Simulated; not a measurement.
# AgBr2, r2SCAN: a self-consistent calculation at fixed positions

Program: an electronic-structure code (development build), plane waves with its own PAW datasets. The system is an isolated atom, molecule or cluster in a periodic box.

## Input

Lengths are in Å, energies in eV and positions fractional. Keys for the starting density, mixing and convergence are left out.

```yaml
crystal:
  lattice:
    - [8.877319, 0.0, 0.0]
    - [0.0, 11.849933, 0.0]
    - [0.0, 0.0, 12.291597]
  atoms:
    - { symbol: Ag, position: [0.50107732, 0.496924587, 0.500200139] }
    - { symbol: Br, position: [0.469420051, 0.351663734, 0.339027674] }
    - { symbol: Br, position: [0.530579949, 0.648336266, 0.660972326] }
kpoints:
  mp_grid: { grid: [1, 1, 1], shift: [0.0, 0.0, 0.0] }
magnetization:
  spin_polarized: false
scf:
  occupations: { method: gaussian, width: 0.0622 }
  lower_state_search: "off"
hamiltonian:
  pseudopotentials: { kind: paw }
  xc: r2scan
total_charge: 1
basis:
  ecutwfc: 500
```

## Result

- Free energy: -13180.3916 eV per cell, -4393.4639 eV per atom (its zero depends on the PAW datasets)
- Energy extrapolated to zero smearing: -13180.3544 eV per cell
- Valence electrons: 32
- k-points at the start of the run: 1
- Spin: not polarised

Electrons near each atom are the smooth valence density's integral over a sphere (radii in Å: Ag 1.40, Br 1.40). The spheres may overlap, only waves up to 11 Å⁻¹ are summed, and the values aren't ionic charges.

| Atom | Electrons |
|---|---|
| Ag 1 | 17.69 |
| Br 2 | 5.72 |
| Br 3 | 5.71 |

Long-wave Fourier components of the smooth valence density, as its integral over the cell times exp(-iG·r), in electrons:

| h k l | d, Å | Re | Im |
|---|---|---|---|
| 0 0 1 | 12.292 | -24.9 | 0.02 |
| 0 1 0 | 11.850 | -25.7 | -0.35 |
| 1 0 0 | 8.877 | -29.6 | 0.12 |
| 0 1 1 | 8.531 | 13.2 | 0.32 |
| 0 1 -1 | 8.531 | 29.6 | 0.36 |
| 1 0 1 | 7.197 | 21.4 | -0.14 |
| 1 0 -1 | 7.197 | 25.2 | -0.10 |
| 1 1 0 | 7.105 | 22.2 | 0.22 |
| 1 -1 0 | 7.105 | 25.7 | -0.45 |
| 1 1 1 | 6.151 | -11.0 | -0.19 |
| 1 1 -1 | 6.151 | -27.7 | -0.23 |
| 1 -1 1 | 6.151 | -27.4 | 0.46 |
| 1 -1 -1 | 6.151 | -14.9 | 0.42 |
| 0 0 2 | 6.146 | 12.1 | -0.04 |

This state isn't known to be the ground state.
